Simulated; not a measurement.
# ZrTe4Ag2K2, HSE06: a self-consistent calculation at fixed positions

Program: an electronic-structure code (development build), plane waves with its own PAW datasets. The cell is a known structure type with other elements put in, at an estimated volume. It was generated, and needn't be a real material.

## Input

Lengths are in Å, energies in eV and positions fractional. Keys for the starting density, mixing and convergence are left out.

```yaml
crystal:
  lattice:
    - [6.493913, 0.0, 0.0]
    - [3.246957, -7.565588, 0.0]
    - [0.0, 0.0, -6.503892]
  atoms:
    - { symbol: Zr, position: [0.0, 0.0, 0.0] }
    - { symbol: Te, position: [0.13618, 0.21242, 0.24098] }
    - { symbol: Te, position: [0.86382, 0.78758, 0.24098] }
    - { symbol: Te, position: [0.3486, 0.78758, 0.75902] }
    - { symbol: Te, position: [0.6514, 0.21242, 0.75902] }
    - { symbol: Ag, position: [0.0, 0.0, 0.5] }
    - { symbol: Ag, position: [0.5, 0.0, 0.0] }
    - { symbol: K, position: [0.5, 0.5, 0.2603] }
    - { symbol: K, position: [0.0, 0.5, 0.7397] }
kpoints:
  mp_grid: { grid: [2, 1, 2], shift: [0, 0, 0] }
magnetization:
  spin_polarized: false
scf:
  occupations: { method: fermi_dirac }
hamiltonian:
  pseudopotentials: { kind: paw }
  xc: hse06
basis:
  ecutwfc: 420
```

## Result

The hybrid ran on the mesh above. Its free energy and density were then corrected to a 3×3×3 mesh, by adding the change that a PBE run showed between the two meshes.

- Free energy: -50396.3207 eV per cell, -5599.5912 eV per atom (its zero depends on the PAW datasets)
- Valence electrons: 132
- k-points at the start of the run: 4
- Spin: not polarised

Electrons near each atom are the smooth valence density's integral over a sphere (radii in Å: Zr 1.40, Te 1.40, Ag 1.40, K 1.40). The spheres may overlap, only waves up to 11 Å⁻¹ are summed, and the values aren't ionic charges.

| Atom | Electrons |
|---|---|
| Zr 1 | 9.99 |
| Te 2 | 14.21 |
| Te 3 | 14.21 |
| Te 4 | 14.21 |
| Te 5 | 14.21 |
| Ag 6 | 18.09 |
| Ag 7 | 18.10 |
| K 8 | 7.79 |
| K 9 | 7.79 |

Long-wave Fourier components of the smooth valence density, as its integral over the cell times exp(-iG·r), in electrons:

| h k l | d, Å | Re | Im |
|---|---|---|---|
| 0 1 0 | 7.566 | 43.8 | 0.00 |
| 0 0 1 | 6.504 | 12.2 | 0.00 |
| 1 0 0 | 5.968 | 11.7 | 0.00 |
| 1 1 0 | 5.968 | 11.7 | 0.00 |
| 0 1 1 | 4.932 | 10.2 | 0.00 |
| 0 1 -1 | 4.932 | 10.2 | 0.00 |
| 1 0 1 | 4.397 | -22.6 | -17.3 |
| 1 0 -1 | 4.397 | -22.6 | 17.3 |
| 1 1 1 | 4.397 | -22.6 | 17.3 |
| 1 1 -1 | 4.397 | -22.6 | -17.3 |
| 1 -1 0 | 3.983 | 6.55 | 0.00 |
| 1 2 0 | 3.983 | 6.55 | 0.00 |
| 0 2 0 | 3.783 | 8.28 | 0.00 |
| 1 -1 1 | 3.397 | -20.9 | -48.8 |

This state isn't known to be the ground state.
